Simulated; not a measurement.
# SnPd2Sc, PBE: a self-consistent calculation at fixed positions

Program: an electronic-structure code (development build), plane waves with its own PAW datasets. The cell matches entry 1523931 of the Crystallography Open Database, at 0.971 times its volume per atom.

## Input

Lengths are in Å, energies in eV and positions fractional. Keys for the starting density, mixing and convergence are left out.

```yaml
crystal:
  lattice:
    - [0.0, 3.222447, 3.222447]
    - [3.222447, 0.0, 3.222447]
    - [3.222447, 3.222447, 0.0]
  atoms:
    - { symbol: Sn, position: [0.5, 0.5, 0.5] }
    - { symbol: Pd, position: [0.25, 0.25, 0.25] }
    - { symbol: Pd, position: [0.75, 0.75, 0.75] }
    - { symbol: Sc, position: [0.0, 0.0, 0.0] }
kpoints:
  mp_grid: { grid: [5, 5, 5], shift: [0.0, 0.0, 0.0] }
magnetization:
  spin_polarized: false
scf:
  occupations: { method: cold, width: 0.0162 }
  lower_state_search: "off"
hamiltonian:
  pseudopotentials: { kind: paw }
  xc: pbe
basis:
  ecutwfc: 420
```

## Result

- Free energy: -22109.0137 eV per cell, -5527.2534 eV per atom (its zero depends on the PAW datasets)
- Energy extrapolated to zero smearing: -22109.0134 eV per cell
- Valence electrons: 61
- k-points at the start of the run: 10
- Spin: not polarised

Electrons near each atom are the smooth valence density's integral over a sphere (radii in Å: Sn 1.40, Pd 1.40, Sc 1.40). The spheres may overlap, only waves up to 11 Å⁻¹ are summed, and the values aren't ionic charges.

| Atom | Electrons |
|---|---|
| Sn 1 | 12.44 |
| Pd 2 | 17.46 |
| Pd 3 | 17.46 |
| Sc 4 | 9.69 |

Long-wave Fourier components of the smooth valence density, as its integral over the cell times exp(-iG·r), in electrons:

| h k l | d, Å | Re | Im |
|---|---|---|---|
| 0 0 1 | 3.721 | -2.17 | 0.00 |
| 0 1 0 | 3.721 | -2.17 | 0.00 |
| 1 0 0 | 3.721 | -2.17 | 0.00 |
| 1 1 1 | 3.721 | -2.17 | 0.00 |
| 0 1 1 | 3.222 | -9.29 | 0.00 |
| 1 0 1 | 3.222 | -9.29 | 0.00 |
| 1 1 0 | 3.222 | -9.29 | 0.00 |
| 0 1 -1 | 2.279 | 28.6 | 0.00 |
| 1 0 -1 | 2.279 | 28.6 | 0.00 |
| 1 1 2 | 2.279 | 28.6 | 0.00 |
| 1 2 1 | 2.279 | 28.6 | 0.00 |
| 1 -1 0 | 2.279 | 28.6 | 0.00 |
| 2 1 1 | 2.279 | 28.6 | 0.00 |
| 1 1 -1 | 1.943 | -1.11 | 0.00 |

This state isn't known to be the ground state.
